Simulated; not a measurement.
# ErAl8Fe4, PBE: a self-consistent calculation at fixed positions

Program: an electronic-structure code (development build), plane waves with its own PAW datasets. The cell is a crystal's, with a point defect. It was generated, and needn't be a real material.

## Input

Lengths are in Å, energies in eV and positions fractional. Keys for the starting density, mixing and convergence are left out.

```yaml
crystal:
  lattice:
    - [-0.113491, 0.103329, 5.206262]
    - [4.400304, -4.252192, 2.415597]
    - [4.427703, 4.1661, -2.611921]
  atoms:
    - { symbol: Er, position: [0.024024, 0.997395, 0.027288] }
    - { symbol: Al, position: [0.492297, 0.779817, 0.786654] }
    - { symbol: Al, position: [0.26317, 0.206787, 0.77164] }
    - { symbol: Al, position: [0.497095, 0.218813, 0.22949] }
    - { symbol: Al, position: [0.696855, 0.783198, 0.208672] }
    - { symbol: Al, position: [0.994331, 0.340128, 0.341711] }
    - { symbol: Al, position: [0.353546, 0.652867, 0.337684] }
    - { symbol: Al, position: [0.990107, 0.66936, 0.657229] }
    - { symbol: Al, position: [0.632917, 0.364008, 0.643538] }
    - { symbol: Fe, position: [0.492729, 0.987982, 0.521833] }
    - { symbol: Fe, position: [0.487645, 0.507057, 0.002266] }
    - { symbol: Fe, position: [0.997619, 0.984808, 0.499517] }
    - { symbol: Fe, position: [0.984724, 0.486593, 0.985165] }
kpoints:
  mp_grid: { grid: [4, 3, 3], shift: [0.5, 0.0, 0.0] }
magnetization:
  spin_polarized: false
scf:
  occupations: { method: fermi_dirac }
  lower_state_search: "off"
hamiltonian:
  pseudopotentials: { kind: paw }
  xc: pbe
basis:
  ecutwfc: 420
```

## Result

- Free energy: -34311.5734 eV per cell, -2639.3518 eV per atom (its zero depends on the PAW datasets)
- Energy extrapolated to zero smearing: -34311.0790 eV per cell
- Valence electrons: 110
- k-points at the start of the run: 18
- Spin: not polarised

Electrons near each atom are the smooth valence density's integral over a sphere (radii in Å: Er 1.40, Al 1.40, Fe 1.40). The spheres may overlap, only waves up to 11 Å⁻¹ are summed, and the values aren't ionic charges.

| Atom | Electrons |
|---|---|
| Er 1 | 20.08 |
| Al 2 | 2.57 |
| Al 3 | 2.35 |
| Al 4 | 2.37 |
| Al 5 | 2.39 |
| Al 6 | 2.22 |
| Al 7 | 2.31 |
| Al 8 | 2.28 |
| Al 9 | 2.22 |
| Fe 10 | 15.93 |
| Fe 11 | 15.94 |
| Fe 12 | 15.93 |
| Fe 13 | 15.84 |

Long-wave Fourier components of the smooth valence density, as its integral over the cell times exp(-iG·r), in electrons:

| h k l | d, Å | Re | Im |
|---|---|---|---|
| 0 1 0 | 6.184 | 16.6 | 2.51 |
| 0 0 1 | 6.070 | 16.2 | -0.34 |
| 1 0 -1 | 4.567 | 15.6 | 1.10 |
| 1 0 0 | 4.519 | 15.1 | -2.99 |
| 0 1 1 | 4.410 | -34.9 | -4.39 |
| 1 1 0 | 4.396 | 15.9 | -5.08 |
| 1 1 -1 | 4.360 | 15.1 | 1.97 |
| 0 1 -1 | 4.258 | -34.2 | -0.08 |
| 1 -1 -1 | 3.234 | 14.5 | 5.03 |
| 1 -1 0 | 3.186 | 14.8 | -1.76 |
| 1 0 -2 | 3.143 | 15.1 | -2.91 |
| 1 0 1 | 3.097 | 13.8 | -4.36 |
| 0 2 0 | 3.092 | 57.9 | 5.40 |
| 1 1 1 | 3.084 | 14.3 | -9.10 |

This state isn't known to be the ground state.
